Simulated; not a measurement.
# Li4Co2Sn2S7Se, PBE: a self-consistent calculation at fixed positions

Program: an electronic-structure code (development build), plane waves with its own PAW datasets. The cell is a crystal's, with a point defect. It was generated, and needn't be a real material.

## Input

Lengths are in Å, energies in eV and positions fractional. Keys for the starting density, mixing and convergence are left out.

```yaml
crystal:
  lattice:
    - [6.458863, 0.028477, 0.031074]
    - [0.030161, 6.835138, -0.03065]
    - [0.040589, -0.036218, 8.202645]
  atoms:
    - { symbol: Li, position: [0.294614, 0.164759, 0.442102] }
    - { symbol: Li, position: [0.803226, 0.837698, 0.949205] }
    - { symbol: Li, position: [0.304522, 0.665639, 0.200401] }
    - { symbol: Li, position: [0.805636, 0.341732, 0.707875] }
    - { symbol: Co, position: [0.805182, 0.324529, 0.212956] }
    - { symbol: Co, position: [0.298199, 0.659258, 0.714637] }
    - { symbol: Sn, position: [0.286924, 0.181219, 0.956415] }
    - { symbol: Sn, position: [0.793796, 0.843772, 0.45562] }
    - { symbol: S, position: [0.436126, 0.331911, 0.199613] }
    - { symbol: S, position: [0.937824, 0.66145, 0.690695] }
    - { symbol: S, position: [0.929603, 0.188504, 0.957798] }
    - { symbol: S, position: [0.411215, 0.823191, 0.454121] }
    - { symbol: S, position: [0.415697, 0.833101, 0.948057] }
    - { symbol: S, position: [0.909211, 0.169119, 0.43653] }
    - { symbol: S, position: [0.415651, 0.343229, 0.703181] }
    - { symbol: Se, position: [0.923401, 0.645831, 0.199678] }
kpoints:
  mp_grid: { grid: [3, 3, 3], shift: [0.5, 0.5, 0.5] }
magnetization:
  spin_polarized: false
scf:
  occupations: { method: gaussian, width: 0.0182 }
  lower_state_search: "off"
hamiltonian:
  pseudopotentials: { kind: paw }
  xc: pbe
basis:
  ecutwfc: 420
```

## Result

- Free energy: -34911.4258 eV per cell, -2181.9641 eV per atom (its zero depends on the PAW datasets)
- Energy extrapolated to zero smearing: -34911.4227 eV per cell
- Valence electrons: 132
- k-points at the start of the run: 14
- Spin: not polarised

Electrons near each atom are the smooth valence density's integral over a sphere (radii in Å: Li 1.40, Co 1.39, Sn 1.40, S 1.32, Se 1.40). The spheres may overlap, only waves up to 11 Å⁻¹ are summed, and the values aren't ionic charges.

| Atom | Electrons |
|---|---|
| Li 1 | 2.73 |
| Li 2 | 2.68 |
| Li 3 | 2.86 |
| Li 4 | 2.78 |
| Co 5 | 16.54 |
| Co 6 | 16.37 |
| Sn 7 | 12.35 |
| Sn 8 | 12.31 |
| S 9 | 5.32 |
| S 10 | 5.32 |
| S 11 | 5.40 |
| S 12 | 5.28 |
| S 13 | 5.29 |
| S 14 | 5.41 |
| S 15 | 5.31 |
| Se 16 | 15.07 |

Long-wave Fourier components of the smooth valence density, as its integral over the cell times exp(-iG·r), in electrons:

| h k l | d, Å | Re | Im |
|---|---|---|---|
| 0 0 1 | 8.202 | 3.35 | -9.88 |
| 0 1 0 | 6.835 | -11.6 | 5.42 |
| 1 0 0 | 6.458 | 10.0 | 3.37 |
| 0 1 -1 | 5.274 | 8.49 | -21.8 |
| 0 1 1 | 5.228 | -14.7 | -15.1 |
| 1 0 1 | 5.099 | 33.6 | -26.9 |
| 1 0 -1 | 5.050 | -33.0 | 6.90 |
| 1 1 0 | 4.715 | -0.69 | 2.13 |
| 1 -1 0 | 4.673 | -9.12 | -2.73 |
| 0 0 2 | 4.101 | -16.0 | -7.06 |
| 1 1 1 | 4.090 | -12.7 | 0.08 |
| 1 1 -1 | 4.086 | 0.62 | -19.4 |
| 1 -1 1 | 4.084 | -19.5 | -6.32 |
| 1 -1 -1 | 4.038 | 14.4 | -17.4 |

This state isn't known to be the ground state.
